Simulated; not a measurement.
# Ag4Nd4, a composed functional: a self-consistent calculation at fixed positions

Program: an electronic-structure code (development build), plane waves with its own PAW datasets. The cell is strained, with displaced atoms. It was generated, and needn't be a real material.

## Input

Lengths are in Å, energies in eV and positions fractional. Keys for the starting density, mixing and convergence are left out.

```yaml
crystal:
  lattice:
    - [3.734597, 3.836515, -3.878561]
    - [-3.737268, 3.806992, 3.846368]
    - [3.697617, -0.017432, 3.824149]
  atoms:
    - { symbol: Ag, position: [0.999316, 0.990244, 0.996995] }
    - { symbol: Ag, position: [0.490458, 0.502307, 0.001923] }
    - { symbol: Ag, position: [0.742987, 0.255075, 0.483023] }
    - { symbol: Ag, position: [0.243348, 0.743502, 0.503885] }
    - { symbol: Nd, position: [0.256967, 0.258519, 0.50114] }
    - { symbol: Nd, position: [0.753083, 0.739567, 0.495552] }
    - { symbol: Nd, position: [0.503199, 0.013967, 0.001044] }
    - { symbol: Nd, position: [0.9955, 0.498759, 0.005781] }
kpoints:
  mp_grid: { grid: [3, 3, 4], shift: [0.0, 0.0, 0.5] }
magnetization:
  spin_polarized: false
scf:
  occupations: { method: fermi_dirac }
  lower_state_search: standard
hamiltonian:
  pseudopotentials: { kind: paw }
  xc: { exchange: r2scan, correlation: pbe }
basis:
  ecutwfc: 500
```

## Result

- Free energy: -59780.4216 eV per cell, -7472.5527 eV per atom (its zero depends on the PAW datasets)
- Energy extrapolated to zero smearing: -59779.7337 eV per cell
- Valence electrons: 132
- k-points at the start of the run: 18
- Spin: not polarised

Electrons near each atom are the smooth valence density's integral over a sphere (radii in Å: Ag 1.40, Nd 1.40). The spheres may overlap, only waves up to 11 Å⁻¹ are summed, and the values aren't ionic charges.

| Atom | Electrons |
|---|---|
| Ag 1 | 18.07 |
| Ag 2 | 18.09 |
| Ag 3 | 18.10 |
| Ag 4 | 18.07 |
| Nd 5 | 11.47 |
| Nd 6 | 11.47 |
| Nd 7 | 11.46 |
| Nd 8 | 11.48 |

Long-wave Fourier components of the smooth valence density, as its integral over the cell times exp(-iG·r), in electrons:

| h k l | d, Å | Re | Im |
|---|---|---|---|
| 1 0 0 | 6.243 | -0.29 | -0.40 |
| 0 1 0 | 6.212 | -2.69 | 0.20 |
| 1 -1 0 | 5.371 | -0.04 | -2.74 |
| 0 0 1 | 5.316 | 0.09 | -1.93 |
| 1 0 -1 | 4.098 | -2.02 | -0.61 |
| 0 1 1 | 4.068 | 0.41 | 1.01 |
| 0 1 -1 | 4.011 | 3.77 | -0.54 |
| 1 0 1 | 3.999 | 2.53 | -0.05 |
| 1 -1 -1 | 3.843 | 25.1 | -0.22 |
| 1 1 0 | 3.822 | 25.2 | 4.07 |
| 1 -1 1 | 3.717 | 25.0 | 2.73 |
| 2 -1 0 | 3.249 | 1.65 | -2.44 |
| 1 -2 0 | 3.236 | 0.50 | -3.63 |
| 2 0 0 | 3.122 | 0.02 | 0.40 |

This state isn't known to be the ground state.
